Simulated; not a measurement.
# P5Sn2, BLYP: a self-consistent calculation at fixed positions

Program: an electronic-structure code (development build), plane waves with its own PAW datasets. The cell is a crystal's, with a point defect. It was generated, and needn't be a real material.

## Input

Lengths are in Å, energies in eV and positions fractional. Keys for the starting density, mixing and convergence are left out.

```yaml
crystal:
  lattice:
    - [3.810083, 2.143157, 3.578319]
    - [-3.838853, 2.104212, 3.632281]
    - [-0.048112, -4.2419, 3.601976]
  atoms:
    - { symbol: P, position: [0.788782, 0.257618, 0.805978] }
    - { symbol: P, position: [0.820442, 0.802076, 0.234826] }
    - { symbol: P, position: [0.18237, 0.743691, 0.194803] }
    - { symbol: P, position: [0.749649, 0.193518, 0.187462] }
    - { symbol: P, position: [0.209132, 0.188977, 0.755662] }
    - { symbol: Sn, position: [0.254135, 0.266049, 0.251004] }
    - { symbol: Sn, position: [0.729203, 0.736356, 0.748328] }
kpoints:
  mp_grid: { grid: [3, 3, 4], shift: [0.5, 0.5, 0.0] }
magnetization:
  spin_polarized: false
scf:
  occupations: { method: fermi_dirac }
  lower_state_search: "off"
hamiltonian:
  pseudopotentials: { kind: paw }
  xc: blyp
basis:
  ecutwfc: 420
```

## Result

- Free energy: -15878.1486 eV per cell, -2268.3069 eV per atom (its zero depends on the PAW datasets)
- Energy extrapolated to zero smearing: -15878.1063 eV per cell
- Valence electrons: 53
- k-points at the start of the run: 19
- Spin: not polarised

Electrons near each atom are the smooth valence density's integral over a sphere (radii in Å: P 1.39, Sn 1.40). The spheres may overlap, only waves up to 11 Å⁻¹ are summed, and the values aren't ionic charges.

| Atom | Electrons |
|---|---|
| P 1 | 4.67 |
| P 2 | 4.83 |
| P 3 | 4.56 |
| P 4 | 4.77 |
| P 5 | 4.24 |
| Sn 6 | 12.15 |
| Sn 7 | 12.07 |

Long-wave Fourier components of the smooth valence density, as its integral over the cell times exp(-iG·r), in electrons:

| h k l | d, Å | Re | Im |
|---|---|---|---|
| 0 1 0 | 5.619 | 1.42 | -3.43 |
| 1 0 0 | 5.596 | 3.14 | 3.48 |
| 0 0 1 | 5.483 | 4.19 | -3.41 |
| 0 1 1 | 4.203 | -11.3 | -1.56 |
| 1 0 1 | 4.137 | -16.3 | -0.75 |
| 1 1 0 | 4.123 | -16.2 | 0.83 |
| 1 -1 0 | 3.824 | 17.0 | 0.91 |
| 1 0 -1 | 3.727 | 17.1 | 2.99 |
| 0 1 -1 | 3.694 | 11.9 | -0.28 |
| 1 1 1 | 3.604 | 11.1 | -1.42 |
| 1 -1 -1 | 3.160 | -1.73 | -1.45 |
| 1 -1 1 | 3.113 | -2.04 | 1.65 |
| 1 1 -1 | 3.054 | -5.28 | 1.92 |
| 0 2 0 | 2.809 | -21.6 | -0.76 |

This state isn't known to be the ground state.
